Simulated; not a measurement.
# NiGa, PBE: a self-consistent calculation at fixed positions

Program: an electronic-structure code (development build), plane waves with its own PAW datasets. The cell matches entry 1523760 of the Crystallography Open Database, at 1.010 times its volume per atom.

## Input

Lengths are in Å, energies in eV and positions fractional. Keys for the starting density, mixing and convergence are left out.

```yaml
crystal:
  lattice:
    - [2.895604, 0.0, 0.0]
    - [0.0, 2.895604, 0.0]
    - [0.0, 0.0, 2.895604]
  atoms:
    - { symbol: Ni, position: [0.5, 0.5, 0.5] }
    - { symbol: Ga, position: [0.0, 0.0, 0.0] }
kpoints:
  mp_grid: { grid: [6, 6, 6], shift: [0.0, 0.0, 0.0] }
magnetization:
  spin_polarized: false
scf:
  occupations: { method: fermi_dirac }
  lower_state_search: "off"
hamiltonian:
  pseudopotentials: { kind: paw }
  xc: pbe
basis:
  ecutwfc: 420
```

## Result

- Free energy: -9623.4382 eV per cell, -4811.7191 eV per atom (its zero depends on the PAW datasets)
- Energy extrapolated to zero smearing: -9623.4186 eV per cell
- Valence electrons: 31
- k-points at the start of the run: 20
- Spin: not polarised

Electrons near each atom are the smooth valence density's integral over a sphere (radii in Å: Ni 1.38, Ga 1.40). The spheres may overlap, only waves up to 11 Å⁻¹ are summed, and the values aren't ionic charges.

| Atom | Electrons |
|---|---|
| Ni 1 | 17.78 |
| Ga 2 | 12.25 |

Long-wave Fourier components of the smooth valence density, as its integral over the cell times exp(-iG·r), in electrons:

| h k l | d, Å | Re | Im |
|---|---|---|---|
| 0 0 1 | 2.896 | -4.51 | 0.00 |
| 0 1 0 | 2.896 | -4.51 | 0.00 |
| 1 0 0 | 2.896 | -4.51 | 0.00 |
| 0 1 1 | 2.047 | 17.7 | 0.00 |
| 0 1 -1 | 2.047 | 17.7 | 0.00 |
| 1 0 1 | 2.047 | 17.7 | 0.00 |
| 1 0 -1 | 2.047 | 17.7 | 0.00 |
| 1 1 0 | 2.047 | 17.7 | 0.00 |
| 1 -1 0 | 2.047 | 17.7 | 0.00 |
| 1 1 1 | 1.672 | -2.91 | 0.00 |
| 1 1 -1 | 1.672 | -2.91 | 0.00 |
| 1 -1 1 | 1.672 | -2.91 | 0.00 |
| 1 -1 -1 | 1.672 | -2.91 | 0.00 |
| 0 0 2 | 1.448 | 12.7 | 0.00 |

This state isn't known to be the ground state.
